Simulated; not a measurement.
# Cu6S6, a composed functional: a self-consistent calculation at fixed positions

Program: an electronic-structure code (development build), plane waves with its own PAW datasets. The cell matches entry 9009584 of the Crystallography Open Database, at 1.046 times its volume per atom.

## Input

Lengths are in Å, energies in eV and positions fractional. Keys for the starting density, mixing and convergence are left out.

```yaml
crystal:
  lattice:
    - [3.85389987, 0.0, 0.0]
    - [-1.92694994, 3.33757272, 0.0]
    - [0.0, 0.0, 16.60953685]
  atoms:
    - { symbol: Cu, position: [0.33333, 0.66667, 0.75] }
    - { symbol: Cu, position: [0.66666, 0.33333, 0.25] }
    - { symbol: Cu, position: [0.33333, 0.66667, 0.1073] }
    - { symbol: Cu, position: [0.66666, 0.33333, 0.6073] }
    - { symbol: Cu, position: [0.33333, 0.66667, 0.3927] }
    - { symbol: Cu, position: [0.66667, 0.33334, 0.8927] }
    - { symbol: S, position: [0.33333, 0.66667, 0.25] }
    - { symbol: S, position: [0.66666, 0.33333, 0.75] }
    - { symbol: S, position: [0.0, 0.0, 0.0622] }
    - { symbol: S, position: [0.0, 0.0, 0.5622] }
    - { symbol: S, position: [0.0, 0.0, 0.4378] }
    - { symbol: S, position: [0.0, 0.0, 0.9378] }
kpoints:
  mp_grid: { grid: [5, 5, 1], shift: [0.0, 0.0, 0.0] }
magnetization:
  spin_polarized: false
scf:
  occupations: { method: fermi_dirac, width: 0.0191 }
  lower_state_search: "off"
hamiltonian:
  pseudopotentials: { kind: paw }
  xc: { exchange: pbe, correlation: lyp }
basis:
  ecutwfc: 420
```

## Result

- Free energy: -45174.9514 eV per cell, -3764.5793 eV per atom (its zero depends on the PAW datasets)
- Energy extrapolated to zero smearing: -45174.9481 eV per cell
- Valence electrons: 150
- k-points at the start of the run: 5
- Spin: not polarised

Electrons near each atom are the smooth valence density's integral over a sphere (radii in Å: Cu 1.40, S 1.32). The spheres may overlap, only waves up to 11 Å⁻¹ are summed, and the values aren't ionic charges.

| Atom | Electrons |
|---|---|
| Cu 1 | 18.73 |
| Cu 2 | 18.73 |
| Cu 3 | 18.62 |
| Cu 4 | 18.62 |
| Cu 5 | 18.62 |
| Cu 6 | 18.62 |
| S 7 | 5.56 |
| S 8 | 5.56 |
| S 9 | 5.52 |
| S 10 | 5.52 |
| S 11 | 5.52 |
| S 12 | 5.52 |

Long-wave Fourier components of the smooth valence density, as its integral over the cell times exp(-iG·r), in electrons:

| h k l | d, Å | Re | Im |
|---|---|---|---|
| 0 0 2 | 8.305 | -15.9 | 0.00 |
| 0 0 4 | 4.152 | -18.4 | 0.00 |
| 0 1 0 | 3.338 | -36.7 | 0.00 |
| 1 0 0 | 3.338 | -36.7 | 0.00 |
| 1 -1 0 | 3.338 | -36.7 | 0.00 |
| 0 1 1 | 3.272 | 11.7 | 0.00 |
| 0 1 -1 | 3.272 | -11.7 | 0.00 |
| 1 0 1 | 3.272 | -11.7 | 0.00 |
| 1 0 -1 | 3.272 | 11.7 | 0.00 |
| 1 -1 1 | 3.272 | 11.7 | 0.00 |
| 1 -1 -1 | 3.272 | -11.7 | 0.00 |
| 0 1 2 | 3.097 | 18.7 | 0.00 |
| 0 1 -2 | 3.097 | 18.7 | 0.00 |
| 1 0 2 | 3.097 | 18.7 | 0.00 |

This state isn't known to be the ground state.
